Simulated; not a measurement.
# I2Zn2O8H2, r2SCAN: a self-consistent calculation at fixed positions

Program: an electronic-structure code (development build), plane waves with its own PAW datasets. The cell is a slab in vacuum. It was generated, and needn't be a real material.

## Input

Lengths are in Å, energies in eV and positions fractional. Keys for the starting density, mixing and convergence are left out.

```yaml
crystal:
  lattice:
    - [4.832058, 0.0, 0.0]
    - [0.036448, -6.490781, 0.0]
    - [0.0, 0.0, 13.869503]
  atoms:
    - { symbol: I, position: [0.27142, 0.668136, 0.368964] }
    - { symbol: I, position: [0.221995, 0.150135, 0.043926] }
    - { symbol: Zn, position: [0.742806, 0.914007, 0.206509] }
    - { symbol: Zn, position: [0.737865, 0.411173, 0.205819] }
    - { symbol: O, position: [0.042691, 0.661323, 0.255335] }
    - { symbol: O, position: [0.032638, 0.158018, 0.159787] }
    - { symbol: O, position: [0.496927, 0.448598, 0.337568] }
    - { symbol: O, position: [0.463519, 0.936205, 0.075855] }
    - { symbol: O, position: [0.023615, 0.449134, 0.340057] }
    - { symbol: O, position: [0.998203, 0.931618, 0.07734] }
    - { symbol: O, position: [0.587516, 0.160991, 0.277496] }
    - { symbol: O, position: [0.559648, 0.650806, 0.134454] }
    - { symbol: H, position: [0.498454, 0.156666, 0.341613] }
    - { symbol: H, position: [0.45554, 0.647952, 0.071606] }
kpoints:
  mp_grid: { grid: [4, 3, 1], shift: [0.0, 0.5, 0.0] }
magnetization:
  spin_polarized: false
scf:
  occupations: { method: fermi_dirac, width: 0.0212 }
  lower_state_search: "off"
hamiltonian:
  pseudopotentials: { kind: paw }
  xc: r2scan
basis:
  ecutwfc: 500
```

## Result

- Free energy: -26264.6286 eV per cell, -1876.0449 eV per atom (its zero depends on the PAW datasets)
- Energy extrapolated to zero smearing: -26264.6261 eV per cell
- Valence electrons: 108
- k-points at the start of the run: 7
- Spin: not polarised

Electrons near each atom are the smooth valence density's integral over a sphere (radii in Å: I 1.40, Zn 1.40, O 0.95, H 0.66). The spheres may overlap, only waves up to 11 Å⁻¹ are summed, and the values aren't ionic charges.

| Atom | Electrons |
|---|---|
| I 1 | 15.72 |
| I 2 | 15.89 |
| Zn 3 | 11.12 |
| Zn 4 | 11.18 |
| O 5 | 5.60 |
| O 6 | 5.70 |
| O 7 | 5.70 |
| O 8 | 5.66 |
| O 9 | 5.59 |
| O 10 | 5.69 |
| O 11 | 5.82 |
| O 12 | 5.78 |
| H 13 | 0.99 |
| H 14 | 0.94 |

Long-wave Fourier components of the smooth valence density, as its integral over the cell times exp(-iG·r), in electrons:

| h k l | d, Å | Re | Im |
|---|---|---|---|
| 0 0 1 | 13.870 | 21.5 | -77.2 |
| 0 0 2 | 6.935 | -19.7 | -12.0 |
| 0 1 0 | 6.491 | 0.86 | 1.63 |
| 0 1 1 | 5.879 | 30.1 | -4.49 |
| 0 1 -1 | 5.879 | 22.1 | -18.1 |
| 1 0 0 | 4.832 | -1.32 | -5.91 |
| 0 1 2 | 4.739 | 8.02 | -29.6 |
| 0 1 -2 | 4.739 | 23.6 | 21.9 |
| 0 0 3 | 4.623 | 10.7 | -10.5 |
| 1 0 1 | 4.563 | 9.63 | 3.09 |
| 1 0 -1 | 4.563 | -3.72 | -0.13 |
| 1 0 2 | 3.965 | 16.2 | -29.6 |
| 1 0 -2 | 3.965 | -14.4 | -23.1 |
| 1 1 0 | 3.886 | 5.26 | -3.46 |

This state isn't known to be the ground state.
